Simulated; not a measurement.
# Lu2ClP, PBE: a self-consistent calculation at fixed positions

Program: an electronic-structure code (development build), plane waves with its own PAW datasets. The cell is a known structure type with other elements put in, at an estimated volume, with no exact symmetry. It was generated, and needn't be a real material.

## Input

Lengths are in Å, energies in eV and positions fractional. Keys for the starting density, mixing and convergence are left out.

```yaml
crystal:
  lattice:
    - [3.95551057, 0.04834765, -0.02180044]
    - [-1.93588513, 3.52202274, 0.09006866]
    - [-2.00121214, 1.31477614, 7.02664199]
  atoms:
    - { symbol: Lu, position: [0.228676, 0.772634, 0.685712] }
    - { symbol: Lu, position: [0.771183, 0.236058, 0.307464] }
    - { symbol: Cl, position: [0.998015, 0.998608, 0.001198] }
    - { symbol: P, position: [0.504937, 0.495, 0.494989] }
kpoints:
  mp_grid: { grid: [5, 5, 3], shift: [0.5, 0.0, 0.5] }
magnetization:
  spin_polarized: false
scf:
  occupations: { method: methfessel_paxton, width: 0.1812 }
  lower_state_search: "off"
hamiltonian:
  pseudopotentials: { kind: paw }
  xc: pbe
basis:
  ecutwfc: 420
```

## Result

- Free energy: -31305.2899 eV per cell, -7826.3225 eV per atom (its zero depends on the PAW datasets)
- Energy extrapolated to zero smearing: -31305.2903 eV per cell
- Valence electrons: 62
- k-points at the start of the run: 38
- Spin: not polarised

Electrons near each atom are the smooth valence density's integral over a sphere (radii in Å: Lu 1.40, Cl 1.28, P 1.39). The spheres may overlap, only waves up to 11 Å⁻¹ are summed, and the values aren't ionic charges.

| Atom | Electrons |
|---|---|
| Lu 1 | 22.89 |
| Lu 2 | 22.90 |
| Cl 3 | 6.18 |
| P 4 | 4.85 |

Long-wave Fourier components of the smooth valence density, as its integral over the cell times exp(-iG·r), in electrons:

| h k l | d, Å | Re | Im |
|---|---|---|---|
| 0 0 1 | 6.984 | -15.4 | -0.55 |
| 0 0 2 | 3.492 | -20.0 | -1.06 |
| 0 1 0 | 3.468 | 6.08 | -0.16 |
| 1 0 0 | 3.449 | 6.74 | 0.14 |
| 0 1 1 | 3.403 | -28.9 | 0.37 |
| 1 -1 -1 | 3.390 | 6.71 | 0.29 |
| 1 0 -1 | 3.299 | -28.8 | 0.68 |
| 1 -1 0 | 3.219 | -28.6 | -1.08 |
| 1 0 1 | 2.920 | 34.4 | 0.66 |
| 1 -1 -2 | 2.905 | 34.2 | -0.59 |
| 0 1 -1 | 2.875 | 34.2 | -1.38 |
| 0 1 2 | 2.767 | 21.5 | 0.14 |
| 1 0 -2 | 2.666 | 20.4 | -0.59 |
| 1 -1 1 | 2.608 | 20.1 | 0.96 |

This state isn't known to be the ground state.
